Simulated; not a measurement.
# Fe2Ge2Er, PBE: a self-consistent calculation at fixed positions

Program: an electronic-structure code (development build), plane waves with its own PAW datasets. The cell is disordered. It was generated, and needn't be a real material.

## Input

Lengths are in Å, energies in eV and positions fractional. Keys for the starting density, mixing and convergence are left out.

```yaml
crystal:
  lattice:
    - [4.454828, 0.068518, 0.029914]
    - [0.830404, 3.845872, 0.140643]
    - [0.434125, -1.040925, 5.049749]
  atoms:
    - { symbol: Fe, position: [0.023976, 0.114226, 0.43631] }
    - { symbol: Fe, position: [0.117167, 0.182278, 0.963707] }
    - { symbol: Ge, position: [0.535286, 0.346899, 0.718054] }
    - { symbol: Ge, position: [0.018743, 0.663529, 0.710057] }
    - { symbol: Er, position: [0.618362, 0.768964, 0.171465] }
kpoints:
  mp_grid: { grid: [4, 5, 4], shift: [0.0, 0.5, 0.5] }
magnetization:
  spin_polarized: false
scf:
  occupations: { method: fermi_dirac }
  lower_state_search: "off"
hamiltonian:
  pseudopotentials: { kind: paw }
  xc: pbe
basis:
  ecutwfc: 420
```

## Result

- Free energy: -29635.5995 eV per cell, -5927.1199 eV per atom (its zero depends on the PAW datasets)
- Energy extrapolated to zero smearing: -29635.2535 eV per cell
- Valence electrons: 82
- k-points at the start of the run: 40
- Spin: not polarised

Electrons near each atom are the smooth valence density's integral over a sphere (radii in Å: Fe 1.40, Ge 1.40, Er 1.40). The spheres may overlap, only waves up to 11 Å⁻¹ are summed, and the values aren't ionic charges.

| Atom | Electrons |
|---|---|
| Fe 1 | 15.81 |
| Fe 2 | 15.78 |
| Ge 3 | 13.15 |
| Ge 4 | 13.37 |
| Er 5 | 20.11 |

Long-wave Fourier components of the smooth valence density, as its integral over the cell times exp(-iG·r), in electrons:

| h k l | d, Å | Re | Im |
|---|---|---|---|
| 0 0 1 | 5.080 | 4.19 | 4.76 |
| 1 0 0 | 4.306 | 10.7 | 1.98 |
| 0 1 0 | 3.780 | 5.14 | -3.33 |
| 1 0 1 | 3.507 | 1.14 | 6.17 |
| 0 1 -1 | 3.312 | -12.8 | 18.3 |
| 1 1 0 | 3.259 | -4.23 | -14.5 |
| 1 0 -1 | 3.100 | -16.9 | -8.53 |
| 0 1 1 | 2.814 | 11.2 | -10.5 |
| 1 1 -1 | 2.809 | 7.89 | -18.9 |
| 1 1 1 | 2.681 | -37.2 | -1.35 |
| 1 -1 0 | 2.551 | 23.6 | 5.11 |
| 0 0 2 | 2.540 | -6.31 | -6.44 |
| 1 -1 1 | 2.473 | 29.9 | -2.65 |
| 1 0 2 | 2.318 | 28.8 | 4.49 |

This state isn't known to be the ground state.
